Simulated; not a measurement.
# SrCd2Sb2, HSE06: a self-consistent calculation at fixed positions

Program: an electronic-structure code (development build), plane waves with its own PAW datasets. The cell is strained, with displaced atoms. It was generated, and needn't be a real material.

## Input

Lengths are in Å, energies in eV and positions fractional. Keys for the starting density, mixing and convergence are left out.

```yaml
crystal:
  lattice:
    - [2.402818, 4.197553, 0.028636]
    - [-2.418418, 4.206559, 0.012139]
    - [0.027402, 0.039104, 8.099302]
  atoms:
    - { symbol: Sr, position: [0.99589, 0.015957, 0.005634] }
    - { symbol: Cd, position: [0.341594, 0.322363, 0.634879] }
    - { symbol: Cd, position: [0.647681, 0.686675, 0.373777] }
    - { symbol: Sb, position: [0.340424, 0.334301, 0.245527] }
    - { symbol: Sb, position: [0.687811, 0.656863, 0.747004] }
kpoints:
  mp_grid: { grid: [3, 3, 1], shift: [0, 0, 0] }
magnetization:
  spin_polarized: false
scf:
  occupations: { method: fermi_dirac }
hamiltonian:
  pseudopotentials: { kind: paw }
  xc: hse06
basis:
  ecutwfc: 420
```

## Result

The hybrid ran on the mesh above. Its free energy and density were then corrected to a 4×4×3 mesh, by adding the change that a PBE run showed between the two meshes.

- Free energy: -33043.5402 eV per cell, -6608.7080 eV per atom (its zero depends on the PAW datasets)
- Valence electrons: 80
- k-points at the start of the run: 5
- Spin: not polarised

Electrons near each atom are the smooth valence density's integral over a sphere (radii in Å: Sr 1.40, Cd 1.40, Sb 1.40). The spheres may overlap, only waves up to 11 Å⁻¹ are summed, and the values aren't ionic charges.

| Atom | Electrons |
|---|---|
| Sr 1 | 7.95 |
| Cd 2 | 18.61 |
| Cd 3 | 18.61 |
| Sb 4 | 13.17 |
| Sb 5 | 13.17 |

Long-wave Fourier components of the smooth valence density, as its integral over the cell times exp(-iG·r), in electrons:

| h k l | d, Å | Re | Im |
|---|---|---|---|
| 0 0 1 | 8.099 | -16.8 | 0.38 |
| 1 1 0 | 4.202 | -21.5 | 0.16 |
| 0 1 0 | 4.189 | -18.9 | -0.60 |
| 1 0 0 | 4.175 | -22.3 | 0.48 |
| 0 0 2 | 4.049 | -18.1 | -1.35 |
| 1 1 1 | 3.745 | 15.1 | -1.10 |
| 1 0 1 | 3.727 | 17.2 | 1.36 |
| 0 1 -1 | 3.722 | 11.7 | -0.29 |
| 0 1 1 | 3.719 | 16.6 | -3.30 |
| 1 1 -1 | 3.715 | 17.3 | 2.27 |
| 1 0 -1 | 3.695 | 17.5 | -2.10 |
| 1 1 2 | 2.930 | 37.1 | -1.93 |
| 1 0 2 | 2.922 | -8.26 | -0.11 |
| 0 1 -2 | 2.913 | 38.5 | 0.34 |

This state isn't known to be the ground state.
